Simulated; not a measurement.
# I4F4O8, r2SCAN: a self-consistent calculation at fixed positions

Program: an electronic-structure code (development build), plane waves with its own PAW datasets. The cell is disordered. It was generated, and needn't be a real material.

## Input

Lengths are in Å, energies in eV and positions fractional. Keys for the starting density, mixing and convergence are left out.

```yaml
crystal:
  lattice:
    - [6.231972, -0.678201, -1.823245]
    - [-0.135881, 6.868301, 0.347499]
    - [0.613428, -0.658411, 5.790536]
  atoms:
    - { symbol: I, position: [0.273674, 0.0657, 0.537037] }
    - { symbol: I, position: [0.03234, 0.994928, 0.986806] }
    - { symbol: I, position: [0.484084, 0.498673, 0.395564] }
    - { symbol: I, position: [0.058958, 0.598711, 0.608744] }
    - { symbol: F, position: [0.215386, 0.346431, 0.891332] }
    - { symbol: F, position: [0.878675, 0.856217, 0.349399] }
    - { symbol: F, position: [0.774563, 0.22458, 0.144638] }
    - { symbol: F, position: [0.8195, 0.554417, 0.187667] }
    - { symbol: O, position: [0.448408, 0.801261, 0.816163] }
    - { symbol: O, position: [0.073162, 0.394854, 0.185383] }
    - { symbol: O, position: [0.663644, 0.233475, 0.782117] }
    - { symbol: O, position: [0.716178, 0.568753, 0.833513] }
    - { symbol: O, position: [0.627855, 0.022143, 0.347111] }
    - { symbol: O, position: [0.713419, 0.839355, 0.630037] }
    - { symbol: O, position: [0.225547, 0.668834, 0.074484] }
    - { symbol: O, position: [0.445383, 0.190903, 0.055242] }
kpoints:
  mp_grid: { grid: [3, 3, 3], shift: [0.0, 0.0, 0.0] }
magnetization:
  spin_polarized: false
scf:
  occupations: { method: fermi_dirac, width: 0.0117 }
  lower_state_search: "off"
hamiltonian:
  pseudopotentials: { kind: paw }
  xc: r2scan
basis:
  ecutwfc: 500
```

## Result

- Free energy: -37844.5170 eV per cell, -2365.2823 eV per atom (its zero depends on the PAW datasets)
- Energy extrapolated to zero smearing: -37844.5137 eV per cell
- Valence electrons: 144
- k-points at the start of the run: 14
- Spin: not polarised

Electrons near each atom are the smooth valence density's integral over a sphere (radii in Å: I 1.40, F 0.96, O 0.95). The spheres may overlap, only waves up to 11 Å⁻¹ are summed, and the values aren't ionic charges.

| Atom | Electrons |
|---|---|
| I 1 | 14.67 |
| I 2 | 14.61 |
| I 3 | 14.59 |
| I 4 | 14.61 |
| F 5 | 6.54 |
| F 6 | 6.54 |
| F 7 | 6.46 |
| F 8 | 6.51 |
| O 9 | 5.16 |
| O 10 | 5.17 |
| O 11 | 5.12 |
| O 12 | 5.13 |
| O 13 | 5.11 |
| O 14 | 5.17 |
| O 15 | 5.19 |
| O 16 | 5.14 |

Long-wave Fourier components of the smooth valence density, as the integral over the cell of the density times exp(-iG·r), in electrons:

| h k l | d, Å | Re | Im |
|---|---|---|---|
| 0 1 0 | 6.787 | -2.70 | 0.76 |
| 1 0 0 | 6.367 | 7.28 | -5.48 |
| 0 0 1 | 5.758 | -2.65 | -2.37 |
| 1 -1 0 | 5.035 | 8.21 | -12.7 |
| 1 0 -1 | 4.700 | 3.13 | 2.21 |
| 0 1 -1 | 4.597 | 11.4 | -16.7 |
| 1 1 0 | 4.332 | -2.30 | 7.93 |
| 0 1 1 | 4.210 | -2.53 | -7.96 |
| 1 0 1 | 3.941 | 21.6 | 3.31 |
| 1 -1 -1 | 3.934 | -4.60 | 11.3 |
| 1 1 -1 | 3.797 | 8.98 | 4.13 |
| 1 -1 1 | 3.661 | 0.72 | 1.59 |
| 0 2 0 | 3.393 | 20.9 | -13.2 |
| 1 1 1 | 3.201 | 18.7 | -14.0 |

This state isn't known to be the ground state.
